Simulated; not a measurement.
# TbRu3B2, HSE06: a self-consistent calculation at fixed positions

Program: an electronic-structure code (development build), plane waves with its own PAW datasets. The cell is a known structure type with other elements put in, at an estimated volume. It was generated, and needn't be a real material.

## Input

Lengths are in Å, energies in eV and positions fractional. Keys for the starting density, mixing and convergence are left out.

```yaml
crystal:
  lattice:
    - [5.443974, 0.0, 0.0]
    - [-2.721987, 4.714621, 0.0]
    - [0.0, 0.0, 2.988479]
  atoms:
    - { symbol: Tb, position: [0.0, 0.0, 0.0], spin: 6.0 }
    - { symbol: Ru, position: [0.5, 0.0, 0.5], spin: 2.0 }
    - { symbol: Ru, position: [0.5, 0.5, 0.5], spin: 2.0 }
    - { symbol: Ru, position: [0.0, 0.5, 0.5], spin: 2.0 }
    - { symbol: B, position: [0.3333, 0.6667, 0.0] }
    - { symbol: B, position: [0.6666, 0.3333, 0.0] }
kpoints:
  mp_grid: { grid: [2, 2, 4], shift: [0, 0, 0] }
magnetization:
  spin_polarized: true
scf:
  occupations: { method: fermi_dirac, width: 0.0846 }
hamiltonian:
  pseudopotentials: { kind: paw }
  xc: hse06
basis:
  ecutwfc: 420
```

## Result

The hybrid ran on the mesh above. Its free energy and density were then corrected to a 4×4×6 mesh, by adding the change that a PBE run showed between the two meshes.

- Free energy: -27902.0241 eV per cell, -4650.3374 eV per atom (its zero depends on the PAW datasets)
- Valence electrons: 73
- Spin: collinear
- Total spin moment of the cell: about 5.9 μB

Electrons near each atom are the smooth valence density's integral over a sphere (radii in Å: Tb 1.40, Ru 1.40, B 1.15). The spheres may overlap, only waves up to 11 Å⁻¹ are summed, and the values aren't ionic charges. The spin moments are the program's own, from other spheres that don't overlap.

| Atom | Electrons | Spin moment, μB |
|---|---|---|
| Tb 1 | 16.79 | 6.11 |
| Ru 2 | 15.64 | -0.03 |
| Ru 3 | 15.64 | -0.03 |
| Ru 4 | 15.64 | -0.03 |
| B 5 | 3.23 | 0.00 |
| B 6 | 3.23 | 0.00 |

Long-wave Fourier components of the smooth valence density, as its integral over the cell times exp(-iG·r), in electrons:

| h k l | d, Å | Re | Im |
|---|---|---|---|
| 0 1 0 | 4.715 | -0.10 | 0.00 |
| 1 0 0 | 4.715 | -0.10 | 0.00 |
| 1 -1 0 | 4.715 | -0.10 | 0.00 |
| 0 0 1 | 2.989 | -14.7 | 0.00 |
| 1 1 0 | 2.722 | 3.91 | 0.00 |
| 1 -2 0 | 2.722 | 3.91 | 0.00 |
| 2 -1 0 | 2.722 | 3.91 | 0.00 |
| 0 1 1 | 2.524 | 16.9 | 0.00 |
| 0 1 -1 | 2.524 | 16.9 | 0.00 |
| 1 0 1 | 2.524 | 16.9 | 0.00 |
| 1 0 -1 | 2.524 | 16.9 | 0.00 |
| 1 -1 1 | 2.524 | 16.9 | 0.00 |
| 1 -1 -1 | 2.524 | 16.9 | 0.00 |
| 0 2 0 | 2.357 | 30.3 | 0.00 |

This state isn't known to be the ground state. A hybrid can settle in a wrong state on a partly filled d or f shell, so these values are doubtful.
